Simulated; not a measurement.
# Tl2MnSnMg4, r2SCAN: a self-consistent calculation at fixed positions

Program: an electronic-structure code (development build), plane waves with its own PAW datasets. The cell is a known structure type with other elements put in, at an estimated volume. It was generated, and needn't be a real material.

## Input

Lengths are in Å, energies in eV and positions fractional. Keys for the starting density, mixing and convergence are left out.

```yaml
crystal:
  lattice:
    - [-3.723427, 3.723427, 3.131885]
    - [3.723427, -3.723427, 3.131885]
    - [3.723427, 3.723427, -3.131885]
  atoms:
    - { symbol: Tl, position: [0.5, 0.0, 0.5] }
    - { symbol: Tl, position: [0.0, 0.5, 0.5] }
    - { symbol: Mn, position: [0.5, 0.5, 0.0] }
    - { symbol: Sn, position: [0.0, 0.0, 0.0] }
    - { symbol: Mg, position: [0.4262, 0.4262, 0.3588] }
    - { symbol: Mg, position: [0.5738, 0.9326, 0.0] }
    - { symbol: Mg, position: [0.0674, 0.0674, 0.6412] }
    - { symbol: Mg, position: [0.9326, 0.5738, 0.0] }
kpoints:
  mp_grid: { grid: [4, 4, 4], shift: [0.5, 0.5, 0.5] }
magnetization:
  spin_polarized: false
scf:
  occupations: { method: fermi_dirac }
  lower_state_search: "off"
hamiltonian:
  pseudopotentials: { kind: paw }
  xc: r2scan
basis:
  ecutwfc: 500
```

## Result

- Free energy: -40559.3400 eV per cell, -5069.9175 eV per atom (its zero depends on the PAW datasets)
- Energy extrapolated to zero smearing: -40559.2525 eV per cell
- Valence electrons: 95
- k-points at the start of the run: 11
- Spin: not polarised

Electrons near each atom are the smooth valence density's integral over a sphere (radii in Å: Tl 1.40, Mn 1.40, Sn 1.40, Mg 1.40). The spheres may overlap, only waves up to 11 Å⁻¹ are summed, and the values aren't ionic charges.

| Atom | Electrons |
|---|---|
| Tl 1 | 11.38 |
| Tl 2 | 11.38 |
| Mn 3 | 14.35 |
| Sn 4 | 12.64 |
| Mg 5 | 9.07 |
| Mg 6 | 9.07 |
| Mg 7 | 9.07 |
| Mg 8 | 9.07 |

Long-wave Fourier components of the smooth valence density, as its integral over the cell times exp(-iG·r), in electrons:

| h k l | d, Å | Re | Im |
|---|---|---|---|
| 0 0 1 | 5.266 | 10.4 | 0.00 |
| 1 -1 0 | 5.266 | 10.4 | 0.00 |
| 0 1 0 | 4.793 | -1.54 | 0.00 |
| 0 1 -1 | 4.793 | -1.54 | 0.00 |
| 1 0 0 | 4.793 | -1.54 | 0.00 |
| 1 0 -1 | 4.793 | -1.54 | 0.00 |
| 1 -1 -1 | 3.723 | 18.9 | 0.00 |
| 1 -1 1 | 3.723 | 18.9 | 0.00 |
| 1 1 -1 | 3.132 | 5.11 | 0.00 |
| 1 0 -2 | 2.941 | -2.36 | 19.7 |
| 1 -2 0 | 2.941 | -2.36 | 19.7 |
| 1 -2 1 | 2.941 | -2.36 | 19.7 |
| 2 -1 0 | 2.941 | -2.36 | -19.7 |
| 2 -1 -1 | 2.941 | -2.36 | -19.7 |

This state isn't known to be the ground state.
